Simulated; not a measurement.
# Mg2F4, r2SCAN: a self-consistent calculation at fixed positions

Program: an electronic-structure code (development build), plane waves with its own PAW datasets. The cell matches entry 9007434 of the Crystallography Open Database, at 1.027 times its volume per atom.

## Input

Lengths are in Å, energies in eV and positions fractional. Keys for the starting density, mixing and convergence are left out.

```yaml
crystal:
  lattice:
    - [4.666432, 0.0, 0.0]
    - [0.0, 4.666432, 0.0]
    - [0.0, 0.0, 3.079341]
  atoms:
    - { symbol: Mg, position: [0.0, 0.0, 0.0] }
    - { symbol: Mg, position: [0.5, 0.5, 0.5] }
    - { symbol: F, position: [0.303, 0.303, 0.0] }
    - { symbol: F, position: [0.197, 0.803, 0.5] }
    - { symbol: F, position: [0.697, 0.697, 0.0] }
    - { symbol: F, position: [0.803, 0.197, 0.5] }
kpoints:
  mp_grid: { grid: [4, 4, 6], shift: [0.0, 0.0, 0.5] }
magnetization:
  spin_polarized: false
scf:
  occupations: { method: fermi_dirac }
  lower_state_search: "off"
hamiltonian:
  pseudopotentials: { kind: paw }
  xc: r2scan
basis:
  ecutwfc: 500
```

## Result

- Free energy: -7103.2275 eV per cell, -1183.8712 eV per atom (its zero depends on the PAW datasets)
- Energy extrapolated to zero smearing: -7103.2275 eV per cell
- Valence electrons: 48
- k-points at the start of the run: 18
- Spin: not polarised

Electrons near each atom are the smooth valence density's integral over a sphere (radii in Å: Mg 1.40, F 0.96). The spheres may overlap, only waves up to 11 Å⁻¹ are summed, and the values aren't ionic charges.

| Atom | Electrons |
|---|---|
| Mg 1 | 9.72 |
| Mg 2 | 9.72 |
| F 3 | 6.80 |
| F 4 | 6.80 |
| F 5 | 6.80 |
| F 6 | 6.80 |

Long-wave Fourier components of the smooth valence density, as its integral over the cell times exp(-iG·r), in electrons:

| h k l | d, Å | Re | Im |
|---|---|---|---|
| 1 1 0 | 3.300 | 17.1 | 0.00 |
| 1 -1 0 | 3.300 | 17.1 | 0.00 |
| 0 1 1 | 2.570 | 6.62 | 0.00 |
| 0 1 -1 | 2.570 | 6.62 | 0.00 |
| 1 0 1 | 2.570 | 6.62 | 0.00 |
| 1 0 -1 | 2.570 | 6.62 | 0.00 |
| 0 2 0 | 2.333 | -2.02 | 0.00 |
| 2 0 0 | 2.333 | -2.02 | 0.00 |
| 1 1 1 | 2.251 | -16.3 | 0.00 |
| 1 1 -1 | 2.251 | -16.3 | 0.00 |
| 1 -1 1 | 2.251 | 16.3 | 0.00 |
| 1 -1 -1 | 2.251 | 16.3 | 0.00 |
| 1 2 0 | 2.087 | 9.85 | 0.00 |
| 1 -2 0 | 2.087 | -9.85 | 0.00 |

This state isn't known to be the ground state.
